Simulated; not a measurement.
# Cu4Sc4O8, PBE +U: a self-consistent calculation at fixed positions

Program: an electronic-structure code (development build), plane waves with its own PAW datasets. The cell matches entry 4000164 of the Crystallography Open Database, at 0.982 times its volume per atom.

## Input

Lengths are in Å, energies in eV and positions fractional. Keys for the starting density, mixing and convergence are left out.

```yaml
crystal:
  lattice:
    - [3.20782149, 0.0, 0.0]
    - [-1.60391074, 2.77805789, 0.0]
    - [0.0, 0.0, 22.68682674]
  atoms:
    - { symbol: Cu, position: [0.3333, 0.6667, 0.125] }
    - { symbol: Cu, position: [0.3333, 0.6667, 0.625] }
    - { symbol: Cu, position: [0.6666, 0.3333, 0.375] }
    - { symbol: Cu, position: [0.6666, 0.3333, 0.875] }
    - { symbol: Sc, position: [0.0, 0.0, 0.0] }
    - { symbol: Sc, position: [0.0, 0.0, 0.5] }
    - { symbol: Sc, position: [0.0, 0.0, 0.25] }
    - { symbol: Sc, position: [0.0, 0.0, 0.75] }
    - { symbol: O, position: [0.3333, 0.6667, 0.044845] }
    - { symbol: O, position: [0.3333, 0.6667, 0.544845] }
    - { symbol: O, position: [0.6666, 0.3333, 0.294845] }
    - { symbol: O, position: [0.6666, 0.3333, 0.794845] }
    - { symbol: O, position: [0.3333, 0.6667, 0.205155] }
    - { symbol: O, position: [0.3333, 0.6667, 0.705155] }
    - { symbol: O, position: [0.6667, 0.3334, 0.455155] }
    - { symbol: O, position: [0.6667, 0.3334, 0.955155] }
kpoints:
  mp_grid: { grid: [6, 6, 1], shift: [0.0, 0.0, 0.5] }
magnetization:
  spin_polarized: true
scf:
  occupations: { method: gaussian, width: 0.0496 }
hamiltonian:
  pseudopotentials: { kind: paw }
  xc: pbe
  hubbard:
    projectors: all-electron-ortho-atomic
    sites: [{ species: Cu, l: d, u_eff: 6.56 }]
basis:
  ecutwfc: 420
```

## Result

- Free energy: -39598.0691 eV per cell, -2474.8793 eV per atom (its zero depends on the PAW datasets)
- Energy extrapolated to zero smearing: -39598.0691 eV per cell
- Valence electrons: 168
- k-points at the start of the run: 20
- Spin: collinear, with every site's spin moment under 0.01 μB

Electrons near each atom are the smooth valence density's integral over a sphere (radii in Å: Cu 1.40, Sc 1.40, O 0.95). The spheres may overlap, only waves up to 11 Å⁻¹ are summed, and the values aren't ionic charges.

| Atom | Electrons |
|---|---|
| Cu 1 | 19.11 |
| Cu 2 | 19.11 |
| Cu 3 | 19.11 |
| Cu 4 | 19.11 |
| Sc 5 | 10.02 |
| Sc 6 | 10.02 |
| Sc 7 | 10.02 |
| Sc 8 | 10.02 |
| O 9 | 5.79 |
| O 10 | 5.79 |
| O 11 | 5.79 |
| O 12 | 5.79 |
| O 13 | 5.79 |
| O 14 | 5.79 |
| O 15 | 5.79 |
| O 16 | 5.79 |

Long-wave Fourier components of the smooth valence density, as its integral over the cell times exp(-iG·r), in electrons:

| h k l | d, Å | Re | Im |
|---|---|---|---|
| 0 0 4 | 5.672 | -14.4 | 0.00 |
| 0 0 8 | 2.836 | 59.3 | 0.00 |
| 0 1 0 | 2.778 | -21.8 | 0.00 |
| 1 0 0 | 2.778 | -21.8 | -0.01 |
| 1 -1 0 | 2.778 | -21.8 | -0.01 |
| 0 1 2 | 2.698 | 63.4 | 0.00 |
| 0 1 -2 | 2.698 | -63.4 | 0.00 |
| 1 0 2 | 2.698 | -63.4 | -0.02 |
| 1 0 -2 | 2.698 | 63.4 | 0.02 |
| 1 -1 2 | 2.698 | 63.4 | 0.02 |
| 1 -1 -2 | 2.698 | -63.4 | -0.02 |
| 0 1 4 | 2.495 | 41.0 | 0.00 |
| 0 1 -4 | 2.495 | 41.1 | 0.00 |
| 1 0 4 | 2.495 | 41.1 | 0.01 |

This state isn't known to be the ground state.
